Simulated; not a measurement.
# Cu3VSe4, r2SCAN with spin-orbit coupling: a self-consistent calculation at fixed positions

Program: an electronic-structure code (development build), plane waves with its own PAW datasets. The cell matches entry 8101225 of the Crystallography Open Database, at 1.027 times its volume per atom.

## Input

Lengths are in Å, energies in eV and positions fractional. Keys for the starting density, mixing and convergence are left out.

```yaml
crystal:
  lattice:
    - [5.613996, 0.0, 0.0]
    - [0.0, 5.613996, 0.0]
    - [0.0, 0.0, 5.613996]
  atoms:
    - { symbol: Cu, position: [0.0, 0.5, 0.5] }
    - { symbol: Cu, position: [0.5, 0.0, 0.5] }
    - { symbol: Cu, position: [0.5, 0.5, 0.0] }
    - { symbol: V, position: [0.5, 0.5, 0.5] }
    - { symbol: Se, position: [0.2554, 0.2554, 0.2554] }
    - { symbol: Se, position: [0.2554, 0.7446, 0.7446] }
    - { symbol: Se, position: [0.7446, 0.7446, 0.2554] }
    - { symbol: Se, position: [0.7446, 0.2554, 0.7446] }
kpoints:
  mp_grid: { grid: [3, 3, 3], shift: [0.5, 0.5, 0.5] }
magnetization:
  noncollinear: true
  spin_orbit: true
scf:
  occupations: { method: gaussian, width: 0.145 }
hamiltonian:
  pseudopotentials: { kind: paw_fr }
  xc: r2scan
basis:
  ecutwfc: 500
```

## Result

- Free energy: -44708.7672 eV per cell, -5588.5959 eV per atom (its zero depends on the PAW datasets)
- Energy extrapolated to zero smearing: -44708.7672 eV per cell
- Valence electrons: 134
- k-points at the start of the run: 4
- Spin: spinor wavefunctions, with every site's spin moment under 0.01 μB

Electrons near each atom are the smooth valence density's integral over a sphere (radii in Å: Cu 1.40, V 1.40, Se 1.40). The spheres may overlap, only waves up to 11 Å⁻¹ are summed, and the values aren't ionic charges.

| Atom | Electrons |
|---|---|
| Cu 1 | 18.65 |
| Cu 2 | 18.65 |
| Cu 3 | 18.65 |
| V 4 | 12.41 |
| Se 5 | 15.16 |
| Se 6 | 15.16 |
| Se 7 | 15.16 |
| Se 8 | 15.16 |

Long-wave Fourier components of the smooth valence density, as its integral over the cell times exp(-iG·r), in electrons:

| h k l | d, Å | Re | Im |
|---|---|---|---|
| 0 0 1 | 5.614 | -30.5 | 0.00 |
| 0 1 0 | 5.614 | -30.5 | 0.00 |
| 1 0 0 | 5.614 | -30.5 | 0.00 |
| 0 1 1 | 3.970 | -6.29 | 0.00 |
| 0 1 -1 | 3.970 | -6.29 | 0.00 |
| 1 0 1 | 3.970 | -6.29 | 0.00 |
| 1 0 -1 | 3.970 | -6.29 | 0.00 |
| 1 1 0 | 3.970 | -6.29 | 0.00 |
| 1 -1 0 | 3.970 | -6.29 | 0.00 |
| 1 1 1 | 3.241 | 36.4 | 45.5 |
| 1 1 -1 | 3.241 | 36.4 | -45.5 |
| 1 -1 1 | 3.241 | 36.4 | -45.5 |
| 1 -1 -1 | 3.241 | 36.4 | 45.5 |
| 0 0 2 | 2.807 | 8.72 | 0.00 |

This state isn't known to be the ground state.
